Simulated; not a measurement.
# As4Sn2Zn2, r2SCAN: a self-consistent calculation at fixed positions

Program: an electronic-structure code (development build), plane waves with its own PAW datasets. The cell is a known structure type with other elements put in, at an estimated volume. It was generated, and needn't be a real material.

## Input

Lengths are in Å, energies in eV and positions fractional. Keys for the starting density, mixing and convergence are left out.

```yaml
crystal:
  lattice:
    - [0.0, 5.883679, 0.0]
    - [5.883679, 0.0, 0.0]
    - [2.94184, 2.94184, -5.785099]
  atoms:
    - { symbol: As, position: [0.375, 0.389, 0.75] }
    - { symbol: As, position: [0.611, 0.125, 0.25] }
    - { symbol: As, position: [0.875, 0.861, 0.75] }
    - { symbol: As, position: [0.139, 0.625, 0.25] }
    - { symbol: Sn, position: [0.5, 0.5, 0.0] }
    - { symbol: Sn, position: [0.25, 0.75, 0.5] }
    - { symbol: Zn, position: [0.0, 0.0, 0.0] }
    - { symbol: Zn, position: [0.75, 0.25, 0.5] }
kpoints:
  mp_grid: { grid: [4, 4, 3], shift: [0.5, 0.5, 0.0] }
magnetization:
  spin_polarized: false
scf:
  occupations: { method: fermi_dirac, width: 0.0889 }
  lower_state_search: "off"
hamiltonian:
  pseudopotentials: { kind: paw }
  xc: r2scan
basis:
  ecutwfc: 500
```

## Result

- Free energy: -38188.0684 eV per cell, -4773.5086 eV per atom (its zero depends on the PAW datasets)
- Energy extrapolated to zero smearing: -38188.0684 eV per cell
- Valence electrons: 112
- k-points at the start of the run: 16
- Spin: not polarised

Electrons near each atom are the smooth valence density's integral over a sphere (radii in Å: As 1.40, Sn 1.40, Zn 1.40). The spheres may overlap, only waves up to 11 Å⁻¹ are summed, and the values aren't ionic charges.

| Atom | Electrons |
|---|---|
| As 1 | 14.29 |
| As 2 | 14.29 |
| As 3 | 14.29 |
| As 4 | 14.29 |
| Sn 5 | 12.49 |
| Sn 6 | 12.49 |
| Zn 7 | 11.15 |
| Zn 8 | 11.15 |

Long-wave Fourier components of the smooth valence density, as its integral over the cell times exp(-iG·r), in electrons:

| h k l | d, Å | Re | Im |
|---|---|---|---|
| 0 1 0 | 5.245 | -2.44 | 2.44 |
| 0 1 1 | 5.245 | -2.44 | -2.44 |
| 1 0 0 | 5.245 | -2.44 | -2.44 |
| 1 0 1 | 5.245 | -2.44 | 2.44 |
| 1 1 0 | 3.378 | 35.7 | 43.3 |
| 1 1 2 | 3.378 | 35.7 | -43.3 |
| 1 -1 1 | 3.378 | 35.7 | 43.3 |
| 1 -1 -1 | 3.378 | 35.7 | -43.3 |
| 0 1 2 | 3.225 | 1.50 | -1.50 |
| 0 1 -1 | 3.225 | 1.50 | 1.50 |
| 1 0 2 | 3.225 | 1.50 | 1.50 |
| 1 0 -1 | 3.225 | 1.50 | -1.50 |
| 0 2 1 | 2.942 | -6.83 | 0.00 |
| 2 0 1 | 2.942 | -6.83 | 0.00 |

This state isn't known to be the ground state.
